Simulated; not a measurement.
# TeK2Be6, BLYP: a self-consistent calculation at fixed positions

Program: an electronic-structure code (development build), plane waves with its own PAW datasets. The cell is a slab in vacuum. It was generated, and needn't be a real material.

## Input

Lengths are in Å, energies in eV and positions fractional. Keys for the starting density, mixing and convergence are left out.

```yaml
crystal:
  lattice:
    - [5.89597, 0.0, 0.0]
    - [2.992622, -5.120386, 0.0]
    - [0.0, 0.0, 20.9245809]
  atoms:
    - { symbol: Te, position: [0.921093, 0.987726, 0.4062208] }
    - { symbol: K, position: [0.927683, 0.970786, 0.59322541] }
    - { symbol: K, position: [0.619721, 0.662289, 0.46743199] }
    - { symbol: Be, position: [0.099554, 0.635203, 0.46783007] }
    - { symbol: Be, position: [0.43862, 0.976689, 0.57821715] }
    - { symbol: Be, position: [0.138576, 0.128305, 0.47315548] }
    - { symbol: Be, position: [0.892516, 0.509134, 0.5792695] }
    - { symbol: Be, position: [0.441656, 0.476395, 0.5937792] }
    - { symbol: Be, position: [0.614049, 0.092817, 0.47362874] }
kpoints:
  mp_grid: { grid: [4, 4, 1], shift: [0.5, 0.5, 0.0] }
magnetization:
  spin_polarized: false
scf:
  occupations: { method: fermi_dirac }
  lower_state_search: "off"
hamiltonian:
  pseudopotentials: { kind: paw }
  xc: blyp
efield:
  axis: 3
  dipole_correction: true
  amplitude: -0.054
basis:
  ecutwfc: 420
```

## Result

- Free energy: -10631.1503 eV per cell, -1181.2389 eV per atom (its zero depends on the PAW datasets)
- Energy extrapolated to zero smearing: -10631.0766 eV per cell
- Valence electrons: 46
- k-points at the start of the run: 8
- Spin: not polarised

Electrons near each atom are the smooth valence density's integral over a sphere (radii in Å: Te 1.40, K 1.40, Be 1.31). The spheres may overlap, only waves up to 11 Å⁻¹ are summed, and the values aren't ionic charges.

| Atom | Electrons |
|---|---|
| Te 1 | 14.43 |
| K 2 | 7.96 |
| K 3 | 8.03 |
| Be 4 | 1.65 |
| Be 5 | 1.33 |
| Be 6 | 1.59 |
| Be 7 | 1.30 |
| Be 8 | 1.23 |
| Be 9 | 1.83 |

Long-wave Fourier components of the smooth valence density, as its integral over the cell times exp(-iG·r), in electrons:

| h k l | d, Å | Re | Im |
|---|---|---|---|
| 0 0 1 | 20.925 | -40.0 | -3.75 |
| 0 0 2 | 10.462 | 24.6 | 6.75 |
| 0 0 3 | 6.975 | -6.35 | -8.38 |
| 0 0 4 | 5.231 | -8.16 | 8.41 |
| 1 1 0 | 5.129 | 13.3 | 4.85 |
| 0 1 0 | 5.120 | 16.0 | 7.58 |
| 1 0 0 | 5.090 | 12.0 | 12.9 |
| 1 1 1 | 4.981 | -9.73 | -6.09 |
| 1 1 -1 | 4.981 | -11.4 | -0.10 |
| 0 1 1 | 4.974 | -11.9 | -10.5 |
| 0 1 -1 | 4.974 | -13.8 | -3.50 |
| 1 0 1 | 4.946 | -6.71 | -14.0 |
| 1 0 -1 | 4.946 | -11.9 | -8.43 |
| 1 1 2 | 4.605 | 2.57 | 3.38 |

This state isn't known to be the ground state.
